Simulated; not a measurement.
# NH3, BLYP: a self-consistent calculation at fixed positions

Program: an electronic-structure code (development build), plane waves with its own PAW datasets. The system is an isolated atom, molecule or cluster in a periodic box.

## Input

Lengths are in Å, energies in eV and positions fractional. Keys for the starting density, mixing and convergence are left out.

```yaml
crystal:
  lattice:
    - [9.666814, 0.0, 0.0]
    - [0.0, 10.481045, 0.0]
    - [0.0, 0.0, 10.421344]
  atoms:
    - { symbol: "N", position: [0.52356949, 0.501177169, 0.520561017] }
    - { symbol: H, position: [0.476316196, 0.425408567, 0.572154377] }
    - { symbol: H, position: [0.538759505, 0.464858283, 0.427845623] }
    - { symbol: H, position: [0.461240495, 0.574591433, 0.516190115] }
kpoints:
  mp_grid: { grid: [1, 1, 1], shift: [0.0, 0.0, 0.0] }
magnetization:
  spin_polarized: false
scf:
  occupations: { method: fermi_dirac }
  lower_state_search: "off"
hamiltonian:
  pseudopotentials: { kind: paw }
  xc: blyp
basis:
  ecutwfc: 420
```

## Result

- Free energy: -433.9549 eV per cell, -108.4887 eV per atom (its zero depends on the PAW datasets)
- Energy extrapolated to zero smearing: -433.9549 eV per cell
- Valence electrons: 8
- k-points at the start of the run: 1
- Spin: not polarised

Electrons near each atom are the smooth valence density's integral over a sphere (radii in Å: N 1.02, H 0.66). The spheres may overlap, only waves up to 11 Å⁻¹ are summed, and the values aren't ionic charges.

| Atom | Electrons |
|---|---|
| N 1 | 5.39 |
| H 2 | 0.88 |
| H 3 | 0.91 |
| H 4 | 1.04 |

Long-wave Fourier components of the smooth valence density, as its integral over the cell times exp(-iG·r), in electrons:

| h k l | d, Å | Re | Im |
|---|---|---|---|
| 0 1 0 | 10.481 | -7.53 | -0.13 |
| 0 0 1 | 10.421 | -7.49 | 0.79 |
| 1 0 0 | 9.667 | -7.49 | 0.71 |
| 0 1 1 | 7.390 | 7.08 | -0.64 |
| 0 1 -1 | 7.390 | 7.04 | 0.80 |
| 1 1 0 | 7.106 | 7.09 | -0.58 |
| 1 -1 0 | 7.106 | 7.02 | -0.83 |
| 1 0 1 | 7.087 | 7.02 | -1.40 |
| 1 0 -1 | 7.087 | 7.03 | 0.07 |
| 1 1 1 | 5.871 | -6.68 | 1.23 |
| 1 1 -1 | 5.871 | -6.64 | -0.07 |
| 1 -1 1 | 5.871 | -6.55 | 1.45 |
| 1 -1 -1 | 5.871 | -6.62 | 0.03 |
| 0 2 0 | 5.240 | 6.30 | 0.22 |

This state isn't known to be the ground state.
